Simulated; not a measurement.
# Cu6P2S8, PBE: a self-consistent calculation at fixed positions

Program: an electronic-structure code (development build), plane waves with its own PAW datasets. The cell is a known structure type with other elements put in, then strained and with its atoms displaced. It was generated, and needn't be a real material.

## Input

Lengths are in Å, energies in eV and positions fractional. Keys for the starting density, mixing and convergence are left out.

```yaml
crystal:
  lattice:
    - [7.105982, 0.000771, 0.017726]
    - [0.000667, 6.210273, -0.002379]
    - [0.014695, -0.002279, 5.913593]
  atoms:
    - { symbol: Cu, position: [0.004271, 0.160102, 0.501308] }
    - { symbol: Cu, position: [0.500064, 0.829771, 0.021154] }
    - { symbol: Cu, position: [0.240228, 0.320805, 0.010743] }
    - { symbol: Cu, position: [0.267009, 0.680192, 0.483547] }
    - { symbol: Cu, position: [0.756478, 0.32962, 0.993569] }
    - { symbol: Cu, position: [0.761158, 0.676766, 0.484703] }
    - { symbol: P, position: [0.984083, 0.845984, 0.998933] }
    - { symbol: P, position: [0.510078, 0.174461, 0.516279] }
    - { symbol: S, position: [0.004826, 0.796146, 0.357641] }
    - { symbol: S, position: [0.502369, 0.163381, 0.878481] }
    - { symbol: S, position: [0.009391, 0.163548, 0.87066] }
    - { symbol: S, position: [0.493354, 0.839035, 0.373889] }
    - { symbol: S, position: [0.27199, 0.341128, 0.366718] }
    - { symbol: S, position: [0.253261, 0.662778, 0.876424] }
    - { symbol: S, position: [0.767239, 0.339005, 0.377589] }
    - { symbol: S, position: [0.748086, 0.665743, 0.889413] }
kpoints:
  mp_grid: { grid: [3, 3, 3], shift: [0.0, 0.0, 0.5] }
magnetization:
  spin_polarized: false
scf:
  occupations: { method: fermi_dirac }
  lower_state_search: "off"
hamiltonian:
  pseudopotentials: { kind: paw }
  xc: pbe
basis:
  ecutwfc: 420
```

## Result

- Free energy: -48481.0543 eV per cell, -3030.0659 eV per atom (its zero depends on the PAW datasets)
- Energy extrapolated to zero smearing: -48481.0406 eV per cell
- Valence electrons: 172
- k-points at the start of the run: 14
- Spin: not polarised

Electrons near each atom are the smooth valence density's integral over a sphere (radii in Å: Cu 1.40, P 1.39, S 1.32). The spheres may overlap, only waves up to 11 Å⁻¹ are summed, and the values aren't ionic charges.

| Atom | Electrons |
|---|---|
| Cu 1 | 18.91 |
| Cu 2 | 19.25 |
| Cu 3 | 19.25 |
| Cu 4 | 19.36 |
| Cu 5 | 19.11 |
| Cu 6 | 19.17 |
| P 7 | 4.96 |
| P 8 | 4.86 |
| S 9 | 5.82 |
| S 10 | 5.63 |
| S 11 | 5.79 |
| S 12 | 5.88 |
| S 13 | 5.64 |
| S 14 | 5.47 |
| S 15 | 5.60 |
| S 16 | 5.65 |

Long-wave Fourier components of the smooth valence density, as the integral over the cell of the density times exp(-iG·r), in electrons:

| h k l | d, Å | Re | Im |
|---|---|---|---|
| 1 0 0 | 7.106 | 0.83 | -0.33 |
| 0 1 0 | 6.210 | -10.8 | 1.34 |
| 0 0 1 | 5.913 | 0.80 | -6.61 |
| 1 1 0 | 4.677 | -0.82 | -26.6 |
| 1 -1 0 | 4.676 | 0.43 | 24.0 |
| 1 0 1 | 4.557 | -26.7 | 2.59 |
| 1 0 -1 | 4.534 | -22.9 | -1.37 |
| 0 1 -1 | 4.284 | -6.40 | -27.1 |
| 0 1 1 | 4.281 | 4.89 | -23.9 |
| 1 -1 1 | 3.675 | -10.9 | 1.35 |
| 1 1 1 | 3.673 | -15.5 | 1.34 |
| 1 1 -1 | 3.663 | -14.3 | -4.48 |
| 1 -1 -1 | 3.661 | -14.9 | 1.26 |
| 2 0 0 | 3.553 | -26.1 | 5.45 |

This state isn't known to be the ground state.
